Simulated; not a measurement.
# C4FH5, r2SCAN: a self-consistent calculation at fixed positions

Program: an electronic-structure code (development build), plane waves with its own PAW datasets. The system is an isolated atom, molecule or cluster in a periodic box.

## Input

Lengths are in Å, energies in eV and positions fractional. Keys for the starting density, mixing and convergence are left out.

```yaml
crystal:
  lattice:
    - [12.012039, 0.0, 0.0]
    - [0.0, 11.102884, 0.0]
    - [0.0, 0.0, 12.593707]
  atoms:
    - { symbol: C, position: [0.489357398, 0.477162214, 0.45482137] }
    - { symbol: C, position: [0.414481144, 0.496931351, 0.38763888] }
    - { symbol: C, position: [0.588274976, 0.452076205, 0.533173213] }
    - { symbol: C, position: [0.576813255, 0.546641537, 0.627046198] }
    - { symbol: F, position: [0.337663706, 0.516994082, 0.322067963] }
    - { symbol: H, position: [0.662336294, 0.46234834, 0.495288598] }
    - { symbol: H, position: [0.577319961, 0.365313181, 0.567067985] }
    - { symbol: H, position: [0.552056914, 0.634686819, 0.590766256] }
    - { symbol: H, position: [0.647868089, 0.546312319, 0.666092777] }
    - { symbol: H, position: [0.511603875, 0.516391016, 0.677932037] }
kpoints:
  mp_grid: { grid: [1, 1, 1], shift: [0.0, 0.0, 0.0] }
magnetization:
  spin_polarized: false
scf:
  occupations: { method: fermi_dirac, width: 0.0116 }
  lower_state_search: "off"
hamiltonian:
  pseudopotentials: { kind: paw }
  xc: r2scan
basis:
  ecutwfc: 500
```

## Result

- Free energy: -1892.5427 eV per cell, -189.2543 eV per atom (its zero depends on the PAW datasets)
- Energy extrapolated to zero smearing: -1892.5427 eV per cell
- Valence electrons: 28
- k-points at the start of the run: 1
- Spin: not polarised

Electrons near each atom are the smooth valence density's integral over a sphere (radii in Å: C 1.06, F 0.96, H 0.66). The spheres may overlap, only waves up to 11 Å⁻¹ are summed, and the values aren't ionic charges.

| Atom | Electrons |
|---|---|
| C 1 | 4.36 |
| C 2 | 5.10 |
| C 3 | 4.59 |
| C 4 | 4.68 |
| F 5 | 6.92 |
| H 6 | 0.98 |
| H 7 | 0.92 |
| H 8 | 0.84 |
| H 9 | 1.03 |
| H 10 | 0.91 |

Long-wave Fourier components of the smooth valence density, as its integral over the cell times exp(-iG·r), in electrons:

| h k l | d, Å | Re | Im |
|---|---|---|---|
| 0 0 1 | 12.594 | -19.8 | -3.66 |
| 1 0 0 | 12.012 | -21.4 | -1.89 |
| 0 1 0 | 11.103 | -25.9 | 0.25 |
| 1 0 1 | 8.692 | 6.62 | 0.43 |
| 1 0 -1 | 8.692 | 24.9 | -1.91 |
| 0 1 1 | 8.328 | 17.6 | 4.67 |
| 0 1 -1 | 8.328 | 18.7 | -3.35 |
| 1 1 0 | 8.153 | 20.3 | 2.30 |
| 1 -1 0 | 8.153 | 19.0 | 2.30 |
| 1 1 1 | 6.844 | -5.62 | -2.73 |
| 1 1 -1 | 6.844 | -24.3 | 2.17 |
| 1 -1 1 | 6.844 | -5.86 | 0.36 |
| 1 -1 -1 | 6.844 | -21.8 | 1.54 |
| 0 0 2 | 6.297 | 3.52 | 2.65 |

This state isn't known to be the ground state.
